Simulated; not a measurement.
# ReBr5K2, PBE: a self-consistent calculation at fixed positions

Program: an electronic-structure code (development build), plane waves with its own PAW datasets. The cell is a crystal's, with a point defect. It was generated, and needn't be a real material.

## Input

Lengths are in Å, energies in eV and positions fractional. Keys for the starting density, mixing and convergence are left out.

```yaml
crystal:
  lattice:
    - [0.073255, 5.202848, 5.110209]
    - [5.37914, -0.062296, 5.24576]
    - [5.344936, 5.304195, -0.028092]
  atoms:
    - { symbol: Re, position: [0.991556, 0.012275, 0.000581] }
    - { symbol: Br, position: [0.765222, 0.235833, 0.237615] }
    - { symbol: Br, position: [0.247448, 0.749216, 0.760569] }
    - { symbol: Br, position: [0.742383, 0.239748, 0.767331] }
    - { symbol: Br, position: [0.229752, 0.24025, 0.764258] }
    - { symbol: Br, position: [0.763816, 0.762519, 0.231222] }
    - { symbol: K, position: [0.257413, 0.236936, 0.263091] }
    - { symbol: K, position: [0.747376, 0.736549, 0.750104] }
kpoints:
  mp_grid: { grid: [3, 3, 3], shift: [0.0, 0.5, 0.5] }
magnetization:
  spin_polarized: false
scf:
  occupations: { method: fermi_dirac }
  lower_state_search: "off"
hamiltonian:
  pseudopotentials: { kind: paw }
  xc: pbe
basis:
  ecutwfc: 420
```

## Result

- Free energy: -27865.3672 eV per cell, -3483.1709 eV per atom (its zero depends on the PAW datasets)
- Energy extrapolated to zero smearing: -27865.2063 eV per cell
- Valence electrons: 68
- k-points at the start of the run: 14
- Spin: not polarised

Electrons near each atom are the smooth valence density's integral over a sphere (radii in Å: Re 1.40, Br 1.40, K 1.40). The spheres may overlap, only waves up to 11 Å⁻¹ are summed, and the values aren't ionic charges.

| Atom | Electrons |
|---|---|
| Re 1 | 13.53 |
| Br 2 | 6.15 |
| Br 3 | 6.07 |
| Br 4 | 6.06 |
| Br 5 | 6.17 |
| Br 6 | 6.13 |
| K 7 | 7.78 |
| K 8 | 7.78 |

Long-wave Fourier components of the smooth valence density, as its integral over the cell times exp(-iG·r), in electrons:

| h k l | d, Å | Re | Im |
|---|---|---|---|
| 0 1 0 | 6.171 | 14.3 | -6.73 |
| 0 0 1 | 6.117 | 14.7 | 5.82 |
| 1 1 1 | 6.072 | 15.2 | 5.59 |
| 1 0 0 | 5.961 | 13.7 | 6.40 |
| 0 1 1 | 5.324 | 3.18 | -2.31 |
| 1 0 1 | 5.283 | 14.1 | 1.77 |
| 1 1 0 | 5.189 | 3.29 | -0.70 |
| 1 1 2 | 3.765 | 17.9 | 0.19 |
| 0 1 -1 | 3.761 | 17.9 | 0.45 |
| 1 2 1 | 3.755 | 9.67 | -0.08 |
| 1 -1 0 | 3.735 | 17.7 | 1.23 |
| 1 0 -1 | 3.679 | 9.87 | 1.78 |
| 2 1 1 | 3.645 | 17.6 | -0.28 |
| 0 2 1 | 3.222 | 8.38 | -4.66 |

This state isn't known to be the ground state.
